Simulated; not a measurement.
# Cu2Ba2O2Pd, PBE: a self-consistent calculation at fixed positions

Program: an electronic-structure code (development build), plane waves with its own PAW datasets. The cell is a known structure type with other elements put in, at an estimated volume. It was generated, and needn't be a real material.

## Input

Lengths are in Å, energies in eV and positions fractional. Keys for the starting density, mixing and convergence are left out.

```yaml
crystal:
  lattice:
    - [0.0, 4.204137, 0.0]
    - [4.204137, 0.0, 0.0]
    - [2.102068, 2.102068, -7.132093]
  atoms:
    - { symbol: Cu, position: [0.75, 0.25, 0.5] }
    - { symbol: Cu, position: [0.25, 0.75, 0.5] }
    - { symbol: Ba, position: [0.3652, 0.3652, 0.2696] }
    - { symbol: Ba, position: [0.6348, 0.6348, 0.7304] }
    - { symbol: O, position: [0.5, 0.0, 0.0] }
    - { symbol: O, position: [0.0, 0.5, 0.0] }
    - { symbol: Pd, position: [0.0, 0.0, 0.0] }
kpoints:
  mp_grid: { grid: [5, 5, 3], shift: [0.5, 0.5, 0.0] }
magnetization:
  spin_polarized: false
scf:
  occupations: { method: fermi_dirac }
  lower_state_search: "off"
hamiltonian:
  pseudopotentials: { kind: paw }
  xc: pbe
basis:
  ecutwfc: 420
```

## Result

- Free energy: -33253.5769 eV per cell, -4750.5110 eV per atom (its zero depends on the PAW datasets)
- Energy extrapolated to zero smearing: -33253.5397 eV per cell
- Valence electrons: 88
- k-points at the start of the run: 24
- Spin: not polarised

Electrons near each atom are the smooth valence density's integral over a sphere (radii in Å: Cu 1.40, Ba 1.40, O 0.95, Pd 1.40). The spheres may overlap, only waves up to 11 Å⁻¹ are summed, and the values aren't ionic charges.

| Atom | Electrons |
|---|---|
| Cu 1 | 18.68 |
| Cu 2 | 18.68 |
| Ba 3 | 7.62 |
| Ba 4 | 7.62 |
| O 5 | 5.57 |
| O 6 | 5.57 |
| Pd 7 | 17.33 |

Long-wave Fourier components of the smooth valence density, as its integral over the cell times exp(-iG·r), in electrons:

| h k l | d, Å | Re | Im |
|---|---|---|---|
| 0 0 1 | 7.132 | -9.97 | 0.00 |
| 0 1 0 | 4.033 | 6.84 | 0.00 |
| 0 1 1 | 4.033 | 6.84 | 0.00 |
| 1 0 0 | 4.033 | 6.84 | 0.00 |
| 1 0 1 | 4.033 | 6.84 | 0.00 |
| 0 0 2 | 3.566 | 45.4 | 0.00 |
| 0 1 2 | 3.150 | 18.1 | 0.00 |
| 1 0 2 | 3.150 | 18.1 | 0.00 |
| 0 1 -1 | 3.150 | 18.1 | 0.00 |
| 1 0 -1 | 3.150 | 18.1 | 0.00 |
| 1 -1 0 | 2.973 | -19.6 | 0.00 |
| 1 1 1 | 2.973 | -19.6 | 0.00 |
| 1 1 2 | 2.744 | 29.5 | 0.00 |
| 1 -1 1 | 2.744 | 29.5 | 0.00 |

This state isn't known to be the ground state.
